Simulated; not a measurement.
# SrBa2OsO6, a composed functional: a self-consistent calculation at fixed positions

Program: an electronic-structure code (development build), plane waves with its own PAW datasets. The cell is a known structure type with other elements put in, then strained and with its atoms displaced. It was generated, and needn't be a real material.

## Input

Lengths are in Å, energies in eV and positions fractional. Keys for the starting density, mixing and convergence are left out.

```yaml
crystal:
  lattice:
    - [0.033181, 4.352723, 4.246817]
    - [4.356982, 0.067878, 4.21212]
    - [4.274607, 4.235651, 0.150253]
  atoms:
    - { symbol: Sr, position: [0.512154, 0.468476, 0.452646] }
    - { symbol: Ba, position: [0.220683, 0.232107, 0.256949] }
    - { symbol: Ba, position: [0.743245, 0.754, 0.760351] }
    - { symbol: Os, position: [0.990498, 0.00265, 0.018443] }
    - { symbol: O, position: [0.780196, 0.184104, 0.250571] }
    - { symbol: O, position: [0.249376, 0.75122, 0.218431] }
    - { symbol: O, position: [0.205701, 0.762713, 0.793084] }
    - { symbol: O, position: [0.80361, 0.202878, 0.763524] }
    - { symbol: O, position: [0.224775, 0.253367, 0.768573] }
    - { symbol: O, position: [0.773902, 0.755319, 0.204444] }
kpoints:
  mp_grid: { grid: [4, 4, 4], shift: [0.0, 0.5, 0.0] }
magnetization:
  spin_polarized: false
scf:
  occupations: { method: fermi_dirac }
  lower_state_search: "off"
hamiltonian:
  pseudopotentials: { kind: paw }
  xc: { exchange: pbe, correlation: pbe }
basis:
  ecutwfc: 420
```

## Result

- Free energy: -30237.3922 eV per cell, -3023.7392 eV per atom (its zero depends on the PAW datasets)
- Energy extrapolated to zero smearing: -30237.2783 eV per cell
- Valence electrons: 82
- k-points at the start of the run: 32
- Spin: not polarised

Electrons near each atom are the smooth valence density's integral over a sphere (radii in Å: Sr 1.40, Ba 1.40, Os 1.40, O 0.95). The spheres may overlap, only waves up to 11 Å⁻¹ are summed, and the values aren't ionic charges.

| Atom | Electrons |
|---|---|
| Sr 1 | 8.64 |
| Ba 2 | 7.36 |
| Ba 3 | 7.37 |
| Os 4 | 15.83 |
| O 5 | 5.86 |
| O 6 | 5.72 |
| O 7 | 5.62 |
| O 8 | 5.69 |
| O 9 | 5.69 |
| O 10 | 5.68 |

Long-wave Fourier components of the smooth valence density, as its integral over the cell times exp(-iG·r), in electrons:

| h k l | d, Å | Re | Im |
|---|---|---|---|
| 1 1 1 | 4.990 | 6.75 | -3.78 |
| 1 0 0 | 4.937 | 12.2 | 1.08 |
| 0 1 0 | 4.881 | 10.5 | -0.76 |
| 0 0 1 | 4.756 | 10.6 | -3.30 |
| 0 1 1 | 4.298 | 17.2 | 4.18 |
| 1 0 1 | 4.257 | 17.9 | 1.19 |
| 1 1 0 | 4.150 | 17.4 | 1.76 |
| 1 -1 0 | 3.043 | 13.3 | 3.82 |
| 2 1 1 | 3.039 | 11.5 | 4.56 |
| 1 2 1 | 3.028 | 11.2 | 2.26 |
| 1 1 2 | 3.006 | 10.4 | 2.84 |
| 1 0 -1 | 2.945 | 11.4 | -1.92 |
| 0 1 -1 | 2.908 | 10.7 | 3.90 |
| 1 2 2 | 2.603 | 1.41 | -4.98 |

This state isn't known to be the ground state.
